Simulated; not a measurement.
# TbGe2Pd2, PBE: a self-consistent calculation at fixed positions

Program: an electronic-structure code (development build), plane waves with its own PAW datasets. The cell is a known structure type with other elements put in, then strained and with its atoms displaced. It was generated, and needn't be a real material.

## Input

Lengths are in Å, energies in eV and positions fractional. Keys for the starting density, mixing and convergence are left out.

```yaml
crystal:
  lattice:
    - [0.013344, 4.140108, -0.007875]
    - [4.154226, 0.013344, -0.009922]
    - [2.096437, 2.086768, -5.310415]
  atoms:
    - { symbol: Tb, position: [0.970134, 0.022875, 0.987875] }
    - { symbol: Ge, position: [0.395986, 0.403145, 0.198566] }
    - { symbol: Ge, position: [0.570138, 0.549234, 0.795349] }
    - { symbol: Pd, position: [0.722989, 0.232487, 0.493689] }
    - { symbol: Pd, position: [0.242635, 0.728, 0.504847] }
kpoints:
  mp_grid: { grid: [5, 5, 4], shift: [0.5, 0.5, 0.5] }
magnetization:
  spin_polarized: false
scf:
  occupations: { method: fermi_dirac }
  lower_state_search: "off"
hamiltonian:
  pseudopotentials: { kind: paw }
  xc: pbe
basis:
  ecutwfc: 420
```

## Result

- Free energy: -32477.4640 eV per cell, -6495.4928 eV per atom (its zero depends on the PAW datasets)
- Energy extrapolated to zero smearing: -32477.0321 eV per cell
- Valence electrons: 83
- k-points at the start of the run: 50
- Spin: not polarised

Electrons near each atom are the smooth valence density's integral over a sphere (radii in Å: Tb 1.40, Ge 1.40, Pd 1.40). The spheres may overlap, only waves up to 11 Å⁻¹ are summed, and the values aren't ionic charges.

| Atom | Electrons |
|---|---|
| Tb 1 | 16.88 |
| Ge 2 | 13.36 |
| Ge 3 | 13.41 |
| Pd 4 | 17.39 |
| Pd 5 | 17.39 |

Long-wave Fourier components of the smooth valence density, as its integral over the cell times exp(-iG·r), in electrons:

| h k l | d, Å | Re | Im |
|---|---|---|---|
| 0 0 1 | 5.301 | -7.99 | 1.20 |
| 0 1 1 | 3.874 | -1.84 | -3.58 |
| 0 1 0 | 3.862 | -6.28 | -4.98 |
| 1 0 1 | 3.861 | -0.49 | 1.82 |
| 1 0 0 | 3.852 | -6.85 | 0.40 |
| 1 1 1 | 2.942 | 6.92 | 1.03 |
| 1 -1 0 | 2.923 | 6.96 | 3.25 |
| 0 1 2 | 2.698 | 20.4 | 1.86 |
| 1 0 2 | 2.693 | 14.4 | 4.28 |
| 0 1 -1 | 2.686 | 14.1 | -1.85 |
| 1 0 -1 | 2.683 | 15.4 | 1.62 |
| 0 0 2 | 2.651 | 16.5 | 1.23 |
| 1 1 2 | 2.579 | 30.4 | 7.03 |
| 1 1 0 | 2.566 | 38.9 | 7.47 |

This state isn't known to be the ground state.
